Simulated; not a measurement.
# Cu2MnFeS4, a composed functional: a self-consistent calculation at fixed positions

Program: an electronic-structure code (development build), plane waves with its own PAW datasets. The cell is a known structure type with other elements put in, at an estimated volume. It was generated, and needn't be a real material.

## Input

Lengths are in Å, energies in eV and positions fractional. Keys for the starting density, mixing and convergence are left out.

```yaml
crystal:
  lattice:
    - [0.0, 5.32822855, 0.0]
    - [5.32822855, 0.0, 0.0]
    - [2.66411428, 2.66411428, -5.24365374]
  atoms:
    - { symbol: Cu, position: [0.75, 0.25, 0.5] }
    - { symbol: Cu, position: [0.25, 0.75, 0.5] }
    - { symbol: Mn, position: [0.0, 0.0, 0.0] }
    - { symbol: Fe, position: [0.5, 0.5, 0.0] }
    - { symbol: S, position: [0.62593, 0.62593, 0.25976] }
    - { symbol: S, position: [0.37407, 0.88569, 0.74024] }
    - { symbol: S, position: [0.11431, 0.11431, 0.25976] }
    - { symbol: S, position: [0.88569, 0.37407, 0.74024] }
kpoints:
  mp_grid: { grid: [4, 4, 4], shift: [0.0, 0.0, 0.0] }
magnetization:
  spin_polarized: false
scf:
  occupations: { method: gaussian, width: 0.0186 }
  lower_state_search: "off"
hamiltonian:
  pseudopotentials: { kind: paw }
  xc: { exchange: r2scan, correlation: pbesol }
basis:
  ecutwfc: 500
```

## Result

- Free energy: -25305.1275 eV per cell, -3163.1409 eV per atom (its zero depends on the PAW datasets)
- Energy extrapolated to zero smearing: -25305.1273 eV per cell
- Valence electrons: 93
- k-points at the start of the run: 13
- Spin: not polarised

Electrons near each atom are the smooth valence density's integral over a sphere (radii in Å: Cu 1.40, Mn 1.40, Fe 1.40, S 1.32). The spheres may overlap, only waves up to 11 Å⁻¹ are summed, and the values aren't ionic charges.

| Atom | Electrons |
|---|---|
| Cu 1 | 18.85 |
| Cu 2 | 18.85 |
| Mn 3 | 14.64 |
| Fe 4 | 15.52 |
| S 5 | 5.48 |
| S 6 | 5.48 |
| S 7 | 5.48 |
| S 8 | 5.48 |

Long-wave Fourier components of the smooth valence density, as its integral over the cell times exp(-iG·r), in electrons:

| h k l | d, Å | Re | Im |
|---|---|---|---|
| 0 0 1 | 5.244 | -8.43 | 0.00 |
| 0 1 0 | 4.750 | -0.61 | 0.00 |
| 0 1 1 | 4.750 | -0.61 | 0.00 |
| 1 0 0 | 4.750 | -0.61 | 0.00 |
| 1 0 1 | 4.750 | -0.61 | 0.00 |
| 1 1 1 | 3.768 | -7.45 | 0.00 |
| 1 -1 0 | 3.768 | -7.45 | 0.00 |
| 1 1 0 | 3.060 | 51.3 | -10.8 |
| 1 1 2 | 3.060 | 51.3 | 10.8 |
| 1 -1 1 | 3.060 | 51.3 | -10.8 |
| 1 -1 -1 | 3.060 | 51.3 | 10.8 |
| 0 1 -1 | 2.923 | -1.31 | 0.00 |
| 1 0 -1 | 2.923 | -1.31 | 0.00 |
| 0 1 2 | 2.923 | -1.31 | 0.00 |

This state isn't known to be the ground state.
